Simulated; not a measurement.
# Pd5HgSe, PBE: a self-consistent calculation at fixed positions

Program: an electronic-structure code (development build), plane waves with its own PAW datasets. The cell is a known structure type with other elements put in, then strained and with its atoms displaced. It was generated, and needn't be a real material.

## Input

Lengths are in Å, energies in eV and positions fractional. Keys for the starting density, mixing and convergence are left out.

```yaml
crystal:
  lattice:
    - [4.145129, 0.064584, 0.071653]
    - [0.064584, 4.132334, -0.030257]
    - [0.125847, -0.053142, 7.368573]
  atoms:
    - { symbol: Pd, position: [0.508238, 0.988702, 0.728095] }
    - { symbol: Pd, position: [0.005958, 0.501915, 0.722589] }
    - { symbol: Pd, position: [0.508331, 0.001607, 0.27352] }
    - { symbol: Pd, position: [0.004716, 0.510133, 0.26964] }
    - { symbol: Pd, position: [0.012174, 0.014738, 0.993436] }
    - { symbol: Hg, position: [0.506527, 0.493951, 0.993809] }
    - { symbol: Se, position: [0.01584, 0.988386, 0.502704] }
kpoints:
  mp_grid: { grid: [4, 4, 3], shift: [0.5, 0.0, 0.5] }
magnetization:
  spin_polarized: false
scf:
  occupations: { method: fermi_dirac }
  lower_state_search: "off"
hamiltonian:
  pseudopotentials: { kind: paw }
  xc: pbe
basis:
  ecutwfc: 420
```

## Result

- Free energy: -54147.9335 eV per cell, -7735.4191 eV per atom (its zero depends on the PAW datasets)
- Energy extrapolated to zero smearing: -54147.8835 eV per cell
- Valence electrons: 126
- k-points at the start of the run: 24
- Spin: not polarised

Electrons near each atom are the smooth valence density's integral over a sphere (radii in Å: Pd 1.40, Hg 1.40, Se 1.40). The spheres may overlap, only waves up to 11 Å⁻¹ are summed, and the values aren't ionic charges.

| Atom | Electrons |
|---|---|
| Pd 1 | 17.22 |
| Pd 2 | 17.23 |
| Pd 3 | 17.17 |
| Pd 4 | 17.18 |
| Pd 5 | 17.21 |
| Hg 6 | 18.66 |
| Se 7 | 15.05 |

Long-wave Fourier components of the smooth valence density, as its integral over the cell times exp(-iG·r), in electrons:

| h k l | d, Å | Re | Im |
|---|---|---|---|
| 0 0 1 | 7.365 | 10.5 | 1.55 |
| 1 0 0 | 4.142 | 11.4 | -1.19 |
| 0 1 0 | 4.130 | 11.4 | 0.97 |
| 0 0 2 | 3.682 | -11.4 | 0.83 |
| 1 0 1 | 3.665 | -13.1 | 0.78 |
| 0 1 -1 | 3.626 | -12.6 | -3.13 |
| 0 1 1 | 3.579 | -13.1 | -2.62 |
| 1 0 -1 | 3.558 | -13.1 | 0.62 |
| 1 1 0 | 2.972 | -11.6 | -0.12 |
| 1 -1 0 | 2.880 | -11.3 | -0.83 |
| 1 0 2 | 2.801 | 9.48 | -3.37 |
| 0 1 -2 | 2.770 | 9.07 | -3.05 |
| 1 1 1 | 2.769 | 19.8 | -0.80 |
| 1 1 -1 | 2.743 | 16.7 | -2.93 |

This state isn't known to be the ground state.
